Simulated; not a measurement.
# H2Th, a composed functional: a self-consistent calculation at fixed positions

Program: an electronic-structure code (development build), plane waves with its own PAW datasets. The cell is a known structure type with other elements put in, at an estimated volume. It was generated, and needn't be a real material.

## Input

Lengths are in Å, energies in eV and positions fractional. Keys for the starting density, mixing and convergence are left out.

```yaml
crystal:
  lattice:
    - [0.0, 2.792903, 2.792903]
    - [2.792903, 0.0, 2.792903]
    - [2.792903, 2.792903, 0.0]
  atoms:
    - { symbol: H, position: [0.25, 0.25, 0.25] }
    - { symbol: H, position: [0.75, 0.75, 0.75] }
    - { symbol: Th, position: [0.0, 0.0, 0.0] }
kpoints:
  mp_grid: { grid: [6, 6, 6], shift: [0.0, 0.0, 0.0] }
magnetization:
  spin_polarized: false
scf:
  occupations: { method: fermi_dirac }
  lower_state_search: "off"
hamiltonian:
  pseudopotentials: { kind: paw }
  xc: { exchange: r2scan, correlation: pbe }
basis:
  ecutwfc: 500
```

## Result

- Free energy: -13276.2246 eV per cell, -4425.4082 eV per atom (its zero depends on the PAW datasets)
- Energy extrapolated to zero smearing: -13276.1982 eV per cell
- Valence electrons: 14
- k-points at the start of the run: 16
- Spin: not polarised

Electrons near each atom are the smooth valence density's integral over a sphere (radii in Å: H 0.66, Th 1.40). The spheres may overlap, only waves up to 11 Å⁻¹ are summed, and the values aren't ionic charges.

| Atom | Electrons |
|---|---|
| H 1 | 0.69 |
| H 2 | 0.69 |
| Th 3 | 8.44 |

Long-wave Fourier components of the smooth valence density, as its integral over the cell times exp(-iG·r), in electrons:

| h k l | d, Å | Re | Im |
|---|---|---|---|
| 0 0 1 | 3.225 | 4.21 | 0.00 |
| 0 1 0 | 3.225 | 4.21 | 0.00 |
| 1 0 0 | 3.225 | 4.21 | 0.00 |
| 1 1 1 | 3.225 | 4.21 | 0.00 |
| 0 1 1 | 2.793 | 1.90 | 0.00 |
| 1 0 1 | 2.793 | 1.90 | 0.00 |
| 1 1 0 | 2.793 | 1.90 | 0.00 |
| 0 1 -1 | 1.975 | 1.97 | 0.00 |
| 1 0 -1 | 1.975 | 1.97 | 0.00 |
| 1 1 2 | 1.975 | 1.97 | 0.00 |
| 1 -1 0 | 1.975 | 1.97 | 0.00 |
| 1 2 1 | 1.975 | 1.97 | 0.00 |
| 2 1 1 | 1.975 | 1.97 | 0.00 |
| 0 1 2 | 1.684 | 0.21 | 0.00 |

This state isn't known to be the ground state.
